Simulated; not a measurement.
# Rb2NaF6Ti, PBE: a self-consistent calculation at fixed positions

Program: an electronic-structure code (development build), plane waves with its own PAW datasets. The cell is a known structure type with other elements put in, at an estimated volume. It was generated, and needn't be a real material.

## Input

Lengths are in Å, energies in eV and positions fractional. Keys for the starting density, mixing and convergence are left out.

```yaml
crystal:
  lattice:
    - [0.0, 4.348512, 4.348512]
    - [4.348512, 0.0, 4.348512]
    - [4.348512, 4.348512, 0.0]
  atoms:
    - { symbol: Rb, position: [0.25, 0.25, 0.25] }
    - { symbol: Rb, position: [0.75, 0.75, 0.75] }
    - { symbol: Na, position: [0.5, 0.5, 0.5] }
    - { symbol: F, position: [0.78, 0.22, 0.22] }
    - { symbol: F, position: [0.22, 0.78, 0.22] }
    - { symbol: F, position: [0.22, 0.78, 0.78] }
    - { symbol: F, position: [0.78, 0.22, 0.78] }
    - { symbol: F, position: [0.22, 0.22, 0.78] }
    - { symbol: F, position: [0.78, 0.78, 0.22] }
    - { symbol: Ti, position: [0.0, 0.0, 0.0] }
kpoints:
  mp_grid: { grid: [4, 4, 4], shift: [0.0, 0.0, 0.0] }
magnetization:
  spin_polarized: false
scf:
  occupations: { method: fermi_dirac, width: 0.0149 }
  lower_state_search: "off"
hamiltonian:
  pseudopotentials: { kind: paw }
  xc: pbe
basis:
  ecutwfc: 420
```

## Result

- Free energy: -15384.1863 eV per cell, -1538.4186 eV per atom (its zero depends on the PAW datasets)
- Energy extrapolated to zero smearing: -15384.1729 eV per cell
- Valence electrons: 81
- k-points at the start of the run: 8
- Spin: not polarised

Electrons near each atom are the smooth valence density's integral over a sphere (radii in Å: Rb 1.40, Na 1.40, F 0.96, Ti 1.40). The spheres may overlap, only waves up to 11 Å⁻¹ are summed, and the values aren't ionic charges.

| Atom | Electrons |
|---|---|
| Rb 1 | 7.45 |
| Rb 2 | 7.45 |
| Na 3 | 8.25 |
| F 4 | 6.74 |
| F 5 | 6.74 |
| F 6 | 6.74 |
| F 7 | 6.74 |
| F 8 | 6.74 |
| F 9 | 6.74 |
| Ti 10 | 12.20 |

Long-wave Fourier components of the smooth valence density, as its integral over the cell times exp(-iG·r), in electrons:

| h k l | d, Å | Re | Im |
|---|---|---|---|
| 0 0 1 | 5.021 | 9.14 | 0.00 |
| 0 1 0 | 5.021 | 9.14 | 0.00 |
| 1 0 0 | 5.021 | 9.14 | 0.00 |
| 1 1 1 | 5.021 | 9.14 | 0.00 |
| 0 1 1 | 4.348 | 18.2 | 0.00 |
| 1 0 1 | 4.348 | 18.2 | 0.00 |
| 1 1 0 | 4.348 | 18.2 | 0.00 |
| 1 2 1 | 3.075 | 13.1 | 0.00 |
| 2 1 1 | 3.075 | 13.1 | 0.00 |
| 0 1 -1 | 3.075 | 13.1 | 0.00 |
| 1 0 -1 | 3.075 | 13.1 | 0.00 |
| 1 1 2 | 3.075 | 13.1 | 0.00 |
| 1 -1 0 | 3.075 | 13.1 | 0.00 |
| 0 1 2 | 2.622 | -1.43 | 0.00 |

This state isn't known to be the ground state.
